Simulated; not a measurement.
# Ca2IGa, PBEsol: a self-consistent calculation at fixed positions

Program: an electronic-structure code (development build), plane waves with its own PAW datasets. The cell is a known structure type with other elements put in, then strained and with its atoms displaced. It was generated, and needn't be a real material.

## Input

Lengths are in Å, energies in eV and positions fractional. Keys for the starting density, mixing and convergence are left out.

```yaml
crystal:
  lattice:
    - [4.404336, -0.070814, 0.161824]
    - [-2.263494, 3.595977, -0.088129]
    - [-1.944894, 1.207962, 6.974804]
  atoms:
    - { symbol: Ca, position: [0.270115, 0.772702, 0.685427] }
    - { symbol: Ca, position: [0.781998, 0.255273, 0.290745] }
    - { symbol: I, position: [0.986796, 0.049199, 0.993567] }
    - { symbol: Ga, position: [0.478465, 0.506748, 0.482947] }
kpoints:
  mp_grid: { grid: [5, 5, 3], shift: [0.5, 0.0, 0.0] }
magnetization:
  spin_polarized: false
scf:
  occupations: { method: fermi_dirac, width: 0.0163 }
  lower_state_search: "off"
hamiltonian:
  pseudopotentials: { kind: paw }
  xc: pbesol
basis:
  ecutwfc: 420
```

## Result

- Free energy: -14765.1445 eV per cell, -3691.2861 eV per atom (its zero depends on the PAW datasets)
- Energy extrapolated to zero smearing: -14765.1432 eV per cell
- Valence electrons: 50
- k-points at the start of the run: 38
- Spin: not polarised

Electrons near each atom are the smooth valence density's integral over a sphere (radii in Å: Ca 1.40, I 1.40, Ga 1.40). The spheres may overlap, only waves up to 11 Å⁻¹ are summed, and the values aren't ionic charges.

| Atom | Electrons |
|---|---|
| Ca 1 | 8.55 |
| Ca 2 | 8.54 |
| I 3 | 15.16 |
| Ga 4 | 12.14 |

Long-wave Fourier components of the smooth valence density, as its integral over the cell times exp(-iG·r), in electrons:

| h k l | d, Å | Re | Im |
|---|---|---|---|
| 0 0 1 | 7.043 | -2.52 | -1.11 |
| 1 -1 -1 | 3.692 | 4.10 | 2.88 |
| 1 0 0 | 3.668 | 2.23 | -0.48 |
| 1 -1 0 | 3.650 | 7.88 | 7.29 |
| 0 0 2 | 3.522 | 11.2 | 1.54 |
| 0 1 0 | 3.511 | 1.72 | -3.13 |
| 1 0 -1 | 3.413 | 9.51 | 3.58 |
| 0 1 1 | 3.371 | 8.62 | -2.20 |
| 1 0 1 | 3.115 | 30.0 | 2.59 |
| 1 -1 -2 | 2.989 | 27.8 | 0.70 |
| 0 1 -1 | 2.955 | 28.3 | -6.41 |
| 1 -1 1 | 2.922 | 5.02 | 1.70 |
| 0 1 2 | 2.719 | 6.43 | -3.20 |
| 1 0 -2 | 2.695 | 6.31 | -1.12 |

This state isn't known to be the ground state.
